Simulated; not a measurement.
# Fe4B4Tm2, PBEsol: a self-consistent calculation at fixed positions

Program: an electronic-structure code (development build), plane waves with its own PAW datasets. The cell is a slab in vacuum. It was generated, and needn't be a real material.

## Input

Lengths are in Å, energies in eV and positions fractional. Keys for the starting density, mixing and convergence are left out.

```yaml
crystal:
  lattice:
    - [5.190233, 0.0, 0.0]
    - [1.122622, 3.189396, 0.0]
    - [0.0, 0.0, 19.087802]
  atoms:
    - { symbol: Fe, position: [0.682953, 0.643588, 0.128441] }
    - { symbol: Fe, position: [0.933489, 0.549467, 0.297183] }
    - { symbol: Fe, position: [0.569801, 0.210007, 0.041698] }
    - { symbol: Fe, position: [0.78897, 0.102321, 0.212781] }
    - { symbol: B, position: [0.465002, 0.265855, 0.149997] }
    - { symbol: B, position: [0.722466, 0.123412, 0.316789] }
    - { symbol: B, position: [0.775446, 0.592049, 0.020636] }
    - { symbol: B, position: [0.018581, 0.479197, 0.190003] }
    - { symbol: Tm, position: [0.126759, 0.910528, 0.081542] }
    - { symbol: Tm, position: [0.374308, 0.79147, 0.25481] }
kpoints:
  mp_grid: { grid: [4, 6, 1], shift: [0.0, 0.0, 0.0] }
magnetization:
  spin_polarized: false
scf:
  occupations: { method: fermi_dirac }
  lower_state_search: "off"
hamiltonian:
  pseudopotentials: { kind: paw }
  xc: pbesol
basis:
  ecutwfc: 420
```

## Result

- Free energy: -43994.0917 eV per cell, -4399.4092 eV per atom (its zero depends on the PAW datasets)
- Energy extrapolated to zero smearing: -43993.6030 eV per cell
- Valence electrons: 122
- k-points at the start of the run: 14
- Spin: not polarised

Electrons near each atom are the smooth valence density's integral over a sphere (radii in Å: Fe 1.40, B 1.15, Tm 1.40). The spheres may overlap, only waves up to 11 Å⁻¹ are summed, and the values aren't ionic charges.

| Atom | Electrons |
|---|---|
| Fe 1 | 16.68 |
| Fe 2 | 16.12 |
| Fe 3 | 16.12 |
| Fe 4 | 16.74 |
| B 5 | 3.08 |
| B 6 | 2.81 |
| B 7 | 2.75 |
| B 8 | 3.00 |
| Tm 9 | 21.04 |
| Tm 10 | 21.08 |

Long-wave Fourier components of the smooth valence density, as its integral over the cell times exp(-iG·r), in electrons:

| h k l | d, Å | Re | Im |
|---|---|---|---|
| 0 0 1 | 19.088 | 49.0 | -88.1 |
| 0 0 2 | 9.544 | -26.4 | -42.1 |
| 0 0 3 | 6.363 | 3.67 | 0.45 |
| 1 0 0 | 4.896 | -2.31 | 14.0 |
| 0 0 4 | 4.772 | 16.8 | -31.6 |
| 1 0 1 | 4.742 | 3.70 | 4.22 |
| 1 0 -1 | 4.742 | -17.0 | 6.24 |
| 1 0 2 | 4.356 | 1.93 | 0.69 |
| 1 0 -2 | 4.356 | -9.52 | -9.73 |
| 1 0 3 | 3.880 | 0.94 | -8.60 |
| 1 0 -3 | 3.880 | 3.44 | -4.21 |
| 0 0 5 | 3.818 | -21.8 | -33.9 |
| 1 0 4 | 3.417 | -20.7 | -11.4 |
| 1 0 -4 | 3.417 | 0.64 | 2.59 |

This state isn't known to be the ground state.
